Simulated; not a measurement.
# Re4Co4B4, r2SCAN: a self-consistent calculation at fixed positions

Program: an electronic-structure code (development build), plane waves with its own PAW datasets. The cell is disordered. It was generated, and needn't be a real material.

## Input

Lengths are in Å, energies in eV and positions fractional. Keys for the starting density, mixing and convergence are left out.

```yaml
crystal:
  lattice:
    - [5.186708, 0.066212, -0.337942]
    - [-0.826132, 4.774297, -0.332967]
    - [1.681286, 0.789314, 5.087655]
  atoms:
    - { symbol: Re, position: [0.040068, 0.721875, 0.758129] }
    - { symbol: Re, position: [0.223642, 0.386023, 0.205038] }
    - { symbol: Re, position: [0.541531, 0.680833, 0.558744] }
    - { symbol: Re, position: [0.197418, 0.246729, 0.756693] }
    - { symbol: Co, position: [0.832225, 0.334484, 0.567147] }
    - { symbol: Co, position: [0.285531, 0.927267, 0.338174] }
    - { symbol: Co, position: [0.583167, 0.755081, 0.987457] }
    - { symbol: Co, position: [0.806387, 0.046572, 0.248221] }
    - { symbol: B, position: [0.836922, 0.427883, 0.079979] }
    - { symbol: B, position: [0.018162, 0.73293, 0.16233] }
    - { symbol: B, position: [0.564784, 0.182594, 0.03956] }
    - { symbol: B, position: [0.518645, 0.272146, 0.407099] }
kpoints:
  mp_grid: { grid: [4, 4, 4], shift: [0.5, 0.0, 0.5] }
magnetization:
  spin_polarized: false
scf:
  occupations: { method: gaussian, width: 0.0747 }
  lower_state_search: "off"
hamiltonian:
  pseudopotentials: { kind: paw }
  xc: r2scan
basis:
  ecutwfc: 500
```

## Result

- Free energy: -64668.4108 eV per cell, -5389.0342 eV per atom (its zero depends on the PAW datasets)
- Energy extrapolated to zero smearing: -64668.3967 eV per cell
- Valence electrons: 140
- k-points at the start of the run: 32
- Spin: not polarised

Electrons near each atom are the smooth valence density's integral over a sphere (radii in Å: Re 1.40, Co 1.39, B 1.15). The spheres may overlap, only waves up to 11 Å⁻¹ are summed, and the values aren't ionic charges.

| Atom | Electrons |
|---|---|
| Re 1 | 14.18 |
| Re 2 | 14.24 |
| Re 3 | 13.97 |
| Re 4 | 14.02 |
| Co 5 | 17.41 |
| Co 6 | 17.77 |
| Co 7 | 17.26 |
| Co 8 | 17.85 |
| B 9 | 3.35 |
| B 10 | 3.26 |
| B 11 | 3.12 |
| B 12 | 3.49 |

Long-wave Fourier components of the smooth valence density, as its integral over the cell times exp(-iG·r), in electrons:

| h k l | d, Å | Re | Im |
|---|---|---|---|
| 0 0 1 | 5.231 | -9.85 | -8.76 |
| 1 0 0 | 4.964 | 1.24 | 0.04 |
| 0 1 0 | 4.789 | 3.54 | 4.11 |
| 1 0 1 | 4.178 | -6.00 | 6.57 |
| 1 -1 0 | 3.770 | -1.37 | 19.6 |
| 0 1 1 | 3.657 | -2.96 | -10.1 |
| 0 1 -1 | 3.420 | 5.76 | 32.7 |
| 1 -1 1 | 3.290 | 27.3 | 16.4 |
| 1 0 -1 | 3.211 | -3.60 | -6.68 |
| 1 1 0 | 3.194 | -2.08 | -18.9 |
| 1 1 1 | 3.024 | -8.64 | 6.35 |
| 1 -1 -1 | 2.871 | 5.71 | 6.88 |
| 0 0 2 | 2.616 | -10.8 | -5.28 |
| 1 0 2 | 2.608 | -9.48 | 17.5 |

This state isn't known to be the ground state.
